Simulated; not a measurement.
# Au2Ti2S2O5, revPBE: a self-consistent calculation at fixed positions

Program: an electronic-structure code (development build), plane waves with its own PAW datasets. The cell is a known structure type with other elements put in, at an estimated volume. It was generated, and needn't be a real material.

## Input

Lengths are in Å, energies in eV and positions fractional. Keys for the starting density, mixing and convergence are left out.

```yaml
crystal:
  lattice:
    - [0.0, 3.7044104, 0.0]
    - [3.7044104, 0.0, 0.0]
    - [1.8522052, 1.8522052, -11.02232073]
  atoms:
    - { symbol: Au, position: [0.33434, 0.33434, 0.33132] }
    - { symbol: Au, position: [0.66566, 0.66566, 0.66868] }
    - { symbol: Ti, position: [0.07796, 0.07796, 0.84408] }
    - { symbol: Ti, position: [0.92204, 0.92204, 0.15592] }
    - { symbol: S, position: [0.20301, 0.20301, 0.59398] }
    - { symbol: S, position: [0.79699, 0.79699, 0.40602] }
    - { symbol: O, position: [0.5967, 0.0967, 0.8066] }
    - { symbol: O, position: [0.0967, 0.5967, 0.8066] }
    - { symbol: O, position: [0.4033, 0.9033, 0.1934] }
    - { symbol: O, position: [0.9033, 0.4033, 0.1934] }
    - { symbol: O, position: [0.0, 0.0, 0.0] }
kpoints:
  mp_grid: { grid: [5, 5, 2], shift: [0.0, 0.0, 0.5] }
magnetization:
  spin_polarized: false
scf:
  occupations: { method: gaussian, width: 0.1024 }
  lower_state_search: "off"
hamiltonian:
  pseudopotentials: { kind: paw }
  xc: revpbe
basis:
  ecutwfc: 420
```

## Result

- Free energy: -35976.7204 eV per cell, -3270.6109 eV per atom (its zero depends on the PAW datasets)
- Energy extrapolated to zero smearing: -35976.6885 eV per cell
- Valence electrons: 104
- k-points at the start of the run: 15
- Spin: not polarised

Electrons near each atom are the smooth valence density's integral over a sphere (radii in Å: Au 1.40, Ti 1.40, S 1.32, O 0.95). The spheres may overlap, only waves up to 11 Å⁻¹ are summed, and the values aren't ionic charges.

| Atom | Electrons |
|---|---|
| Au 1 | 17.63 |
| Au 2 | 17.63 |
| Ti 3 | 12.63 |
| Ti 4 | 12.63 |
| S 5 | 5.09 |
| S 6 | 5.09 |
| O 7 | 5.74 |
| O 8 | 5.74 |
| O 9 | 5.74 |
| O 10 | 5.74 |
| O 11 | 5.88 |

Long-wave Fourier components of the smooth valence density, as its integral over the cell times exp(-iG·r), in electrons:

| h k l | d, Å | Re | Im |
|---|---|---|---|
| 0 0 1 | 11.022 | -0.36 | 0.00 |
| 0 0 2 | 5.511 | -32.0 | 0.00 |
| 0 0 3 | 3.674 | -0.22 | 0.00 |
| 0 1 0 | 3.653 | 7.81 | 0.00 |
| 0 1 1 | 3.653 | 7.81 | 0.00 |
| 1 0 0 | 3.653 | 7.81 | 0.00 |
| 1 0 1 | 3.653 | 7.81 | 0.00 |
| 0 1 2 | 3.308 | 26.9 | 0.00 |
| 0 1 -1 | 3.308 | 26.9 | 0.00 |
| 1 0 2 | 3.308 | 26.9 | 0.00 |
| 1 0 -1 | 3.308 | 26.9 | 0.00 |
| 0 1 3 | 2.836 | -12.3 | 0.00 |
| 0 1 -2 | 2.836 | -12.3 | 0.00 |
| 1 0 3 | 2.836 | -12.3 | 0.00 |

This state isn't known to be the ground state.
